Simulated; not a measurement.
# KCoC2O6, PBE +U: a self-consistent calculation at fixed positions

Program: an electronic-structure code (development build), plane waves with its own PAW datasets. The cell is a known structure type with other elements put in, at an estimated volume. It was generated, and needn't be a real material.

## Input

Lengths are in Å, energies in eV and positions fractional. Keys for the starting density, mixing and convergence are left out.

```yaml
crystal:
  lattice:
    - [4.99025964, 0.0, 0.0]
    - [-2.49512982, 4.3216917, 0.0]
    - [0.0, -2.88112477, 5.55466979]
  atoms:
    - { symbol: K, position: [0.0, 0.0, 0.0] }
    - { symbol: Co, position: [0.5, 0.0, 0.5], spin: -2.0 }
    - { symbol: C, position: [0.2392, 0.4784, 0.7176] }
    - { symbol: C, position: [0.7608, 0.5216, 0.2824] }
    - { symbol: O, position: [0.4056, 0.3542, 0.7248] }
    - { symbol: O, position: [0.3706, 0.7762, 0.7248] }
    - { symbol: O, position: [0.9486, 0.3192, 0.7248] }
    - { symbol: O, position: [0.6294, 0.6808, 0.2752] }
    - { symbol: O, position: [0.0514, 0.6458, 0.2752] }
    - { symbol: O, position: [0.5944, 0.2238, 0.2752] }
kpoints:
  mp_grid: { grid: [4, 5, 3], shift: [0.5, 0.0, 0.5] }
magnetization:
  spin_polarized: true
scf:
  occupations: { method: gaussian, width: 0.2032 }
  lower_state_search: "off"
hamiltonian:
  pseudopotentials: { kind: paw }
  xc: pbe
  hubbard:
    projectors: all-electron-ortho-atomic
    sites: [{ species: Co, l: d, u_eff: 2.1 }, { species: O, l: p, u_eff: 0.0 }]
    v: [{ species: [Co, O], l: [d, p], v: 1.27, r_cut: 2.452 }]
basis:
  ecutwfc: 420
```

## Result

- Free energy: -10568.4156 eV per cell, -1056.8416 eV per atom (its zero depends on the PAW datasets)
- Valence electrons: 70
- Spin: collinear
- Total spin moment of the cell: about -4.0 μB

Electrons near each atom are the smooth valence density's integral over a sphere (radii in Å: K 1.40, Co 1.39, C 1.06, O 0.95). The spheres may overlap, only waves up to 11 Å⁻¹ are summed, and the values aren't ionic charges. The spin moments are the program's own, from other spheres that don't overlap.

| Atom | Electrons | Spin moment, μB |
|---|---|---|
| K 1 | 7.82 | 0.00 |
| Co 2 | 16.45 | -2.84 |
| C 3 | 6.14 | -0.01 |
| C 4 | 6.14 | -0.01 |
| O 5 | 5.97 | -0.10 |
| O 6 | 5.97 | -0.10 |
| O 7 | 5.97 | -0.10 |
| O 8 | 5.97 | -0.10 |
| O 9 | 5.97 | -0.10 |
| O 10 | 5.97 | -0.10 |

Long-wave Fourier components of the smooth valence density, as its integral over the cell times exp(-iG·r), in electrons:

| h k l | d, Å | Re | Im |
|---|---|---|---|
| 0 0 1 | 5.555 | -14.3 | 0.00 |
| 0 1 -1 | 4.183 | -13.2 | 0.00 |
| 1 0 0 | 4.183 | -13.2 | 0.00 |
| 1 -1 0 | 4.183 | -13.2 | 0.00 |
| 0 1 0 | 3.836 | 6.06 | 0.00 |
| 1 0 -1 | 3.836 | 6.06 | 0.00 |
| 1 -1 1 | 3.836 | 6.06 | 0.00 |
| 0 1 -2 | 2.999 | 30.5 | 0.00 |
| 1 0 1 | 2.999 | 30.5 | 0.00 |
| 1 -1 -1 | 2.999 | 30.5 | 0.00 |
| 0 0 2 | 2.777 | -11.1 | 0.00 |
| 0 1 1 | 2.639 | 0.98 | 0.00 |
| 1 0 -2 | 2.639 | 0.98 | 0.00 |
| 1 -1 2 | 2.639 | 0.98 | 0.00 |

This state isn't known to be the ground state.
